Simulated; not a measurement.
# Au2Sr2O2, PBE: a self-consistent calculation at fixed positions

Program: an electronic-structure code (development build), plane waves with its own PAW datasets. The cell is a known structure type with other elements put in, then strained and with its atoms displaced. It was generated, and needn't be a real material.

## Input

Lengths are in Å, energies in eV and positions fractional. Keys for the starting density, mixing and convergence are left out.

```yaml
crystal:
  lattice:
    - [2.269036, 3.67744, 0.035209]
    - [-2.097717, 3.578529, 0.029712]
    - [0.010231, 0.069765, 7.985736]
  atoms:
    - { symbol: Au, position: [0.057096, 0.987746, 0.02563] }
    - { symbol: Au, position: [0.915241, 0.064814, 0.543234] }
    - { symbol: Sr, position: [0.357988, 0.302103, 0.243849] }
    - { symbol: Sr, position: [0.666673, 0.642421, 0.770721] }
    - { symbol: O, position: [0.296246, 0.344414, 0.753823] }
    - { symbol: O, position: [0.683618, 0.714679, 0.248016] }
kpoints:
  mp_grid: { grid: [5, 5, 3], shift: [0.5, 0.5, 0.5] }
magnetization:
  spin_polarized: false
scf:
  occupations: { method: fermi_dirac }
  lower_state_search: "off"
hamiltonian:
  pseudopotentials: { kind: paw }
  xc: pbe
basis:
  ecutwfc: 420
```

## Result

- Free energy: -34522.0637 eV per cell, -5753.6773 eV per atom (its zero depends on the PAW datasets)
- Energy extrapolated to zero smearing: -34522.0013 eV per cell
- Valence electrons: 70
- k-points at the start of the run: 38
- Spin: not polarised

Electrons near each atom are the smooth valence density's integral over a sphere (radii in Å: Au 1.40, Sr 1.40, O 0.95). The spheres may overlap, only waves up to 11 Å⁻¹ are summed, and the values aren't ionic charges.

| Atom | Electrons |
|---|---|
| Au 1 | 17.79 |
| Au 2 | 17.73 |
| Sr 3 | 8.23 |
| Sr 4 | 8.18 |
| O 5 | 5.45 |
| O 6 | 5.48 |

Long-wave Fourier components of the smooth valence density, as its integral over the cell times exp(-iG·r), in electrons:

| h k l | d, Å | Re | Im |
|---|---|---|---|
| 0 0 1 | 7.985 | 2.10 | 1.83 |
| 0 0 2 | 3.992 | 3.26 | -10.7 |
| 1 0 0 | 3.817 | 14.9 | 2.50 |
| 0 1 0 | 3.664 | 16.8 | -4.57 |
| 1 1 0 | 3.625 | 14.2 | -1.71 |
| 1 0 1 | 3.459 | -1.53 | -8.28 |
| 1 0 -1 | 3.429 | 2.89 | -12.9 |
| 0 1 1 | 3.340 | 1.94 | 4.09 |
| 1 1 1 | 3.323 | 1.07 | -2.28 |
| 0 1 -1 | 3.321 | -0.51 | 8.20 |
| 1 1 -1 | 3.279 | -2.13 | -8.56 |
| 1 0 2 | 2.774 | 26.1 | -7.49 |
| 1 0 -2 | 2.744 | 24.4 | 9.47 |
| 0 1 2 | 2.709 | 22.7 | -11.8 |

This state isn't known to be the ground state.
